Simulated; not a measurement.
# Ca2Mn2Hg4, r2SCAN: a self-consistent calculation at fixed positions

Program: an electronic-structure code (development build), plane waves with its own PAW datasets. The cell is a known structure type with other elements put in, then strained and with its atoms displaced. It was generated, and needn't be a real material.

## Input

Lengths are in Å, energies in eV and positions fractional. Keys for the starting density, mixing and convergence are left out.

```yaml
crystal:
  lattice:
    - [4.471524, -0.05726, 0.037027]
    - [-0.05726, 4.169178, -0.017856]
    - [0.091168, -0.043965, 10.519058]
  atoms:
    - { symbol: Ca, position: [0.992868, 0.535186, 0.728551] }
    - { symbol: Ca, position: [0.48407, 0.004236, 0.274885] }
    - { symbol: Mn, position: [0.982372, 0.994341, 0.017913] }
    - { symbol: Mn, position: [0.500368, 0.518707, 0.99087] }
    - { symbol: Hg, position: [0.037346, 0.978253, 0.496385] }
    - { symbol: Hg, position: [0.42582, 0.548025, 0.488512] }
    - { symbol: Hg, position: [0.964409, 0.457465, 0.122032] }
    - { symbol: Hg, position: [0.483284, 0.970318, 0.834059] }
kpoints:
  mp_grid: { grid: [4, 4, 2], shift: [0.5, 0.5, 0.5] }
magnetization:
  spin_polarized: false
scf:
  occupations: { method: fermi_dirac }
  lower_state_search: "off"
hamiltonian:
  pseudopotentials: { kind: paw }
  xc: r2scan
basis:
  ecutwfc: 500
```

## Result

- Free energy: -66757.4576 eV per cell, -8344.6822 eV per atom (its zero depends on the PAW datasets)
- Energy extrapolated to zero smearing: -66757.2797 eV per cell
- Valence electrons: 130
- k-points at the start of the run: 16
- Spin: not polarised

Electrons near each atom are the smooth valence density's integral over a sphere (radii in Å: Ca 1.40, Mn 1.40, Hg 1.40). The spheres may overlap, only waves up to 11 Å⁻¹ are summed, and the values aren't ionic charges.

| Atom | Electrons |
|---|---|
| Ca 1 | 8.36 |
| Ca 2 | 8.36 |
| Mn 3 | 14.54 |
| Mn 4 | 14.27 |
| Hg 5 | 18.73 |
| Hg 6 | 18.73 |
| Hg 7 | 18.98 |
| Hg 8 | 18.72 |

Long-wave Fourier components of the smooth valence density, as its integral over the cell times exp(-iG·r), in electrons:

| h k l | d, Å | Re | Im |
|---|---|---|---|
| 0 0 1 | 10.518 | 11.4 | 0.68 |
| 0 0 2 | 5.259 | 36.8 | -0.09 |
| 1 0 0 | 4.470 | 0.86 | -7.98 |
| 0 1 0 | 4.168 | 1.14 | 8.73 |
| 1 0 1 | 4.139 | 4.22 | 2.10 |
| 1 0 -1 | 4.089 | -0.51 | 24.9 |
| 0 1 -1 | 3.886 | 2.77 | -14.5 |
| 0 1 1 | 3.864 | -10.1 | 2.05 |
| 0 0 3 | 3.506 | -24.1 | -16.3 |
| 1 0 2 | 3.434 | 14.0 | -40.8 |
| 1 0 -2 | 3.378 | 2.18 | 26.6 |
| 0 1 -2 | 3.280 | -0.52 | -17.7 |
| 0 1 2 | 3.254 | -12.5 | 27.4 |
| 1 -1 0 | 3.089 | 5.53 | 5.66 |

This state isn't known to be the ground state.
